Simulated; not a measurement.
# Bi2I2, PBE: a self-consistent calculation at fixed positions

Program: an electronic-structure code (development build), plane waves with its own PAW datasets. The cell is a known structure type with other elements put in, then strained and with its atoms displaced. It was generated, and needn't be a real material.

## Input

Lengths are in Å, energies in eV and positions fractional. Keys for the starting density, mixing and convergence are left out.

```yaml
crystal:
  lattice:
    - [4.689596, -0.001056, 0.00085]
    - [2.346291, -6.635624, 0.002651]
    - [-0.000974, 0.001806, -5.36421]
  atoms:
    - { symbol: Bi, position: [0.401725, 0.235455, 0.696741] }
    - { symbol: Bi, position: [0.634611, 0.754983, 0.227707] }
    - { symbol: I, position: [0.167811, 0.704419, 0.789586] }
    - { symbol: I, position: [0.832254, 0.30798, 0.19776] }
kpoints:
  mp_grid: { grid: [4, 3, 4], shift: [0.5, 0.0, 0.0] }
magnetization:
  spin_polarized: false
scf:
  occupations: { method: fermi_dirac }
  lower_state_search: "off"
hamiltonian:
  pseudopotentials: { kind: paw }
  xc: pbe
basis:
  ecutwfc: 420
```

## Result

- Free energy: -39817.6302 eV per cell, -9954.4076 eV per atom (its zero depends on the PAW datasets)
- Energy extrapolated to zero smearing: -39817.5495 eV per cell
- Valence electrons: 64
- k-points at the start of the run: 24
- Spin: not polarised

Electrons near each atom are the smooth valence density's integral over a sphere (radii in Å: Bi 1.40, I 1.40). The spheres may overlap, only waves up to 11 Å⁻¹ are summed, and the values aren't ionic charges.

| Atom | Electrons |
|---|---|
| Bi 1 | 12.61 |
| Bi 2 | 12.64 |
| I 3 | 14.99 |
| I 4 | 15.00 |

Long-wave Fourier components of the smooth valence density, as the integral over the cell of the density times exp(-iG·r), in electrons:

| h k l | d, Å | Re | Im |
|---|---|---|---|
| 0 1 0 | 6.635 | -8.01 | 0.41 |
| 0 0 1 | 5.364 | 5.77 | -0.19 |
| 1 1 0 | 4.422 | 2.10 | 0.60 |
| 1 0 0 | 4.421 | -2.99 | 1.80 |
| 0 1 -1 | 4.173 | 0.37 | 2.61 |
| 0 1 1 | 4.170 | -5.58 | 5.37 |
| 1 1 -1 | 3.413 | 33.0 | -5.89 |
| 1 0 -1 | 3.412 | -25.3 | 4.23 |
| 1 0 1 | 3.411 | 34.6 | 2.47 |
| 1 1 1 | 3.411 | -22.8 | -1.69 |
| 0 2 0 | 3.317 | -34.6 | 0.35 |
| 1 2 0 | 3.219 | -8.55 | 0.92 |
| 1 -1 0 | 3.217 | -10.6 | -2.32 |
| 0 2 -1 | 2.822 | -15.7 | 1.82 |

This state isn't known to be the ground state.
